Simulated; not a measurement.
# Te4Y8, PBE: a self-consistent calculation at fixed positions

Program: an electronic-structure code (development build), plane waves with its own PAW datasets. The cell is a known structure type with other elements put in, then strained and with its atoms displaced. It was generated, and needn't be a real material.

## Input

Lengths are in Å, energies in eV and positions fractional. Keys for the starting density, mixing and convergence are left out.

```yaml
crystal:
  lattice:
    - [7.676528, -0.015669, -0.056645]
    - [-0.010864, 5.357358, -0.0424]
    - [-0.070919, -0.076566, 9.685912]
  atoms:
    - { symbol: Te, position: [0.23252, 0.234098, 0.403587] }
    - { symbol: Te, position: [0.260241, 0.739164, 0.906794] }
    - { symbol: Te, position: [0.744721, 0.260732, 0.105466] }
    - { symbol: Te, position: [0.749194, 0.751072, 0.586192] }
    - { symbol: "Y", position: [0.140031, 0.231809, 0.078095] }
    - { symbol: "Y", position: [0.345375, 0.772056, 0.584361] }
    - { symbol: "Y", position: [0.651608, 0.22986, 0.410532] }
    - { symbol: "Y", position: [0.866859, 0.727434, 0.914827] }
    - { symbol: "Y", position: [0.022769, 0.254314, 0.679996] }
    - { symbol: "Y", position: [0.476116, 0.751982, 0.178097] }
    - { symbol: "Y", position: [0.500958, 0.246017, 0.829487] }
    - { symbol: "Y", position: [0.975498, 0.75888, 0.314689] }
kpoints:
  mp_grid: { grid: [3, 4, 2], shift: [0.5, 0.0, 0.0] }
magnetization:
  spin_polarized: false
scf:
  occupations: { method: fermi_dirac }
  lower_state_search: "off"
hamiltonian:
  pseudopotentials: { kind: paw }
  xc: pbe
basis:
  ecutwfc: 420
```

## Result

- Free energy: -58715.9093 eV per cell, -4892.9924 eV per atom (its zero depends on the PAW datasets)
- Energy extrapolated to zero smearing: -58715.6468 eV per cell
- Valence electrons: 152
- k-points at the start of the run: 14
- Spin: not polarised

Electrons near each atom are the smooth valence density's integral over a sphere (radii in Å: Te 1.40, Y 1.40). The spheres may overlap, only waves up to 11 Å⁻¹ are summed, and the values aren't ionic charges.

| Atom | Electrons |
|---|---|
| Te 1 | 14.10 |
| Te 2 | 14.14 |
| Te 3 | 14.12 |
| Te 4 | 14.10 |
| Y 5 | 8.84 |
| Y 6 | 8.83 |
| Y 7 | 8.84 |
| Y 8 | 8.82 |
| Y 9 | 8.76 |
| Y 10 | 8.76 |
| Y 11 | 8.75 |
| Y 12 | 8.77 |

Long-wave Fourier components of the smooth valence density, as its integral over the cell times exp(-iG·r), in electrons:

| h k l | d, Å | Re | Im |
|---|---|---|---|
| 0 0 1 | 9.684 | 0.43 | -2.00 |
| 1 0 0 | 7.676 | 1.59 | -1.55 |
| 1 0 -1 | 6.059 | -2.04 | -1.36 |
| 1 0 1 | 5.973 | 4.56 | -2.39 |
| 0 1 0 | 5.357 | 2.19 | 0.00 |
| 0 0 2 | 4.842 | 14.5 | 0.72 |
| 0 1 -1 | 4.719 | 11.5 | 1.76 |
| 0 1 1 | 4.656 | -20.2 | -2.45 |
| 1 -1 0 | 4.402 | -1.07 | -1.21 |
| 1 1 0 | 4.384 | -1.23 | -3.93 |
| 1 0 -2 | 4.123 | -21.6 | -1.04 |
| 1 0 2 | 4.068 | 21.5 | -0.27 |
| 1 1 -1 | 4.026 | 22.3 | 3.61 |
| 1 -1 1 | 4.014 | -20.9 | -1.59 |

This state isn't known to be the ground state.
